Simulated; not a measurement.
# LuS2Rb, PBE: a self-consistent calculation at fixed positions

Program: an electronic-structure code (development build), plane waves with its own PAW datasets. The cell matches entry 4030790 of the Crystallography Open Database, at 1.017 times its volume per atom.

## Input

Lengths are in Å, energies in eV and positions fractional. Keys for the starting density, mixing and convergence are left out.

```yaml
crystal:
  lattice:
    - [2.006655, 3.475622, 0.0]
    - [-2.006655, 3.475622, 0.0]
    - [0.0, -2.317081, 7.655227]
  atoms:
    - { symbol: Lu, position: [0.5, 0.5, 0.5] }
    - { symbol: S, position: [0.2303, 0.2303, 0.6909] }
    - { symbol: S, position: [0.7697, 0.7697, 0.3091] }
    - { symbol: Rb, position: [0.0, 0.0, 0.0] }
kpoints:
  mp_grid: { grid: [5, 5, 3], shift: [0.0, 0.0, 0.5] }
magnetization:
  spin_polarized: false
scf:
  occupations: { method: cold, width: 0.0109 }
  lower_state_search: "off"
hamiltonian:
  pseudopotentials: { kind: paw }
  xc: pbe
basis:
  ecutwfc: 420
```

## Result

- Free energy: -19811.1751 eV per cell, -4952.7938 eV per atom (its zero depends on the PAW datasets)
- Energy extrapolated to zero smearing: -19811.1751 eV per cell
- Valence electrons: 46
- k-points at the start of the run: 24
- Spin: not polarised

Electrons near each atom are the smooth valence density's integral over a sphere (radii in Å: Lu 1.40, S 1.32, Rb 1.40). The spheres may overlap, only waves up to 11 Å⁻¹ are summed, and the values aren't ionic charges.

| Atom | Electrons |
|---|---|
| Lu 1 | 22.78 |
| S 2 | 5.40 |
| S 3 | 5.40 |
| Rb 4 | 7.49 |

Long-wave Fourier components of the smooth valence density, as its integral over the cell times exp(-iG·r), in electrons:

| h k l | d, Å | Re | Im |
|---|---|---|---|
| 0 0 1 | 7.655 | -19.4 | 0.00 |
| 0 0 2 | 3.828 | 19.1 | 0.00 |
| 1 1 -1 | 3.437 | -12.7 | 0.00 |
| 0 1 0 | 3.437 | -12.7 | 0.00 |
| 1 0 0 | 3.437 | -12.7 | 0.00 |
| 0 1 -1 | 3.327 | 16.7 | 0.00 |
| 1 0 -1 | 3.327 | 16.7 | 0.00 |
| 1 1 0 | 3.327 | 16.7 | 0.00 |
| 0 1 1 | 2.973 | 25.9 | 0.00 |
| 1 0 1 | 2.973 | 25.9 | 0.00 |
| 1 1 -2 | 2.973 | 25.9 | 0.00 |
| 0 1 -2 | 2.772 | -9.95 | 0.00 |
| 1 0 -2 | 2.772 | -9.95 | 0.00 |
| 1 1 1 | 2.772 | -9.95 | 0.00 |

This state isn't known to be the ground state.
